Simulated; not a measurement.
# VCl2, B3LYP: a self-consistent calculation at fixed positions

Program: an electronic-structure code (development build), plane waves with its own PAW datasets. The system is an isolated atom, molecule or cluster in a periodic box.

## Input

Lengths are in Å, energies in eV and positions fractional. Keys for the starting density, mixing and convergence are left out.

```yaml
crystal:
  lattice:
    - [12.228863, 0.0, 0.0]
    - [0.0, 12.64855, 0.0]
    - [0.0, 0.0, 14.891947]
  atoms:
    - { symbol: V, position: [0.466425935, 0.431906348, 0.4759294], spin: 2 }
    - { symbol: Cl, position: [0.553270873, 0.568093652, 0.366841834] }
    - { symbol: Cl, position: [0.446729127, 0.502732952, 0.633158166] }
kpoints:
  mp_grid: { grid: [1, 1, 1], shift: [0, 0, 0] }
magnetization:
  spin_polarized: true
scf:
  occupations: { method: fermi_dirac, width: 0.0154 }
hamiltonian:
  pseudopotentials: { kind: paw }
  xc: b3lyp
basis:
  ecutwfc: 420
```

## Result

- Free energy: -5088.5418 eV per cell, -1696.1806 eV per atom (its zero depends on the PAW datasets)
- Valence electrons: 27
- k-points at the start of the run: 1
- Spin: collinear
- Total spin moment of the cell: about 3.0 μB

Electrons near each atom are the smooth valence density's integral over a sphere (radii in Å: V 1.40, Cl 1.28). The spheres may overlap, only waves up to 11 Å⁻¹ are summed, and the values aren't ionic charges. The spin moments are the program's own, from other spheres that don't overlap.

| Atom | Electrons | Spin moment, μB |
|---|---|---|
| V 1 | 11.42 | 2.56 |
| Cl 2 | 6.11 | -0.03 |
| Cl 3 | 6.12 | -0.04 |

Long-wave Fourier components of the smooth valence density, as its integral over the cell times exp(-iG·r), in electrons:

| h k l | d, Å | Re | Im |
|---|---|---|---|
| 0 0 1 | 14.892 | -21.5 | -1.80 |
| 0 1 0 | 12.649 | -24.4 | -1.82 |
| 1 0 0 | 12.229 | -24.9 | -2.46 |
| 0 1 1 | 9.640 | 20.7 | 3.88 |
| 0 1 -1 | 9.640 | 18.0 | 1.55 |
| 1 0 1 | 9.451 | 22.9 | 4.11 |
| 1 0 -1 | 9.451 | 17.0 | 0.67 |
| 1 1 0 | 8.792 | 20.7 | 4.27 |
| 1 -1 0 | 8.792 | 24.4 | 0.49 |
| 1 1 1 | 7.571 | -20.3 | -5.29 |
| 1 1 -1 | 7.571 | -12.5 | -4.60 |
| 1 -1 1 | 7.571 | -21.1 | -1.49 |
| 1 -1 -1 | 7.571 | -17.9 | 2.38 |
| 0 0 2 | 7.446 | 9.52 | 3.31 |

This state isn't known to be the ground state.
